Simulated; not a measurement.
# Ca3V2O8, a composed functional: a self-consistent calculation at fixed positions

Program: an electronic-structure code (development build), plane waves with its own PAW datasets. The cell is strained, with displaced atoms. It was generated, and needn't be a real material.

## Input

Lengths are in Å, energies in eV and positions fractional. Keys for the starting density, mixing and convergence are left out.

```yaml
crystal:
  lattice:
    - [4.89408398, 2.79005751, 0.00949186]
    - [4.86192428, -2.73280623, -0.02439268]
    - [3.2424038, -0.02034454, -6.42909837]
  atoms:
    - { symbol: Ca, position: [0.00209179, 0.99040983, 0.00904951], spin: 0.0 }
    - { symbol: Ca, position: [0.81242936, 0.7801743, 0.60702448], spin: 0.0 }
    - { symbol: Ca, position: [0.203446, 0.22396323, 0.40502267], spin: 0.0 }
    - { symbol: V, position: [0.59670345, 0.5909323, 0.2124153], spin: 2.0 }
    - { symbol: V, position: [0.3876786, 0.41408087, 0.78438652], spin: 2.0 }
    - { symbol: O, position: [0.73280198, 0.75071443, 0.28442648], spin: 0.0 }
    - { symbol: O, position: [0.26064698, 0.27939596, 0.69355933], spin: 0.0 }
    - { symbol: O, position: [0.64978785, 0.66017018, 0.98633732], spin: 0.0 }
    - { symbol: O, position: [0.32556529, 0.33020004, 0.01775818], spin: 0.0 }
    - { symbol: O, position: [0.77566685, 0.23069937, 0.72589619], spin: 0.0 }
    - { symbol: O, position: [0.76572619, 0.20666975, 0.29911994], spin: 0.0 }
    - { symbol: O, position: [0.22822163, 0.75057895, 0.31963214], spin: 0.0 }
    - { symbol: O, position: [0.24921367, 0.75500291, 0.71115667], spin: 0.0 }
kpoints:
  mp_grid: { grid: [4, 4, 3], shift: [0.0, 0.0, 0.0] }
magnetization:
  spin_polarized: true
scf:
  occupations: { method: tetrahedron }
hamiltonian:
  pseudopotentials: { kind: paw }
  xc: { exchange: rpbe, correlation: pbe }
basis:
  ecutwfc: 420
```

## Result

- Free energy: -15864.2934 eV per cell, -1220.3303 eV per atom (its zero depends on the PAW datasets)
- Valence electrons: 104
- k-points at the start of the run: 26
- Spin: collinear, with every site's spin moment under 0.01 μB

Electrons near each atom are the smooth valence density's integral over a sphere (radii in Å: Ca 1.40, V 1.40, O 0.95). The spheres may overlap, only waves up to 11 Å⁻¹ are summed, and the values aren't ionic charges.

| Atom | Electrons |
|---|---|
| Ca 1 | 8.43 |
| Ca 2 | 8.35 |
| Ca 3 | 8.34 |
| V 4 | 15.63 |
| V 5 | 16.25 |
| O 6 | 5.73 |
| O 7 | 5.79 |
| O 8 | 6.07 |
| O 9 | 5.98 |
| O 10 | 5.68 |
| O 11 | 5.70 |
| O 12 | 5.71 |
| O 13 | 5.88 |

Long-wave Fourier components of the smooth valence density, as its integral over the cell times exp(-iG·r), in electrons:

| h k l | d, Å | Re | Im |
|---|---|---|---|
| 0 0 1 | 6.424 | 1.67 | 0.28 |
| 1 1 1 | 4.729 | -10.9 | -1.65 |
| 1 0 0 | 4.697 | -8.35 | -1.61 |
| 0 1 0 | 4.630 | -11.7 | 0.73 |
| 1 1 0 | 4.352 | 7.81 | 2.95 |
| 0 1 1 | 4.302 | 7.10 | -1.67 |
| 1 0 1 | 4.300 | 7.38 | 2.37 |
| 1 0 -1 | 3.429 | -18.2 | 1.01 |
| 1 1 2 | 3.428 | -15.0 | 0.92 |
| 0 1 -1 | 3.376 | -14.5 | 1.94 |
| 0 0 2 | 3.212 | -20.4 | 0.15 |
| 1 1 -1 | 3.024 | 25.6 | -1.49 |
| 0 1 2 | 3.017 | 21.0 | 0.00 |
| 1 0 2 | 2.997 | 20.9 | -2.62 |

This state isn't known to be the ground state.
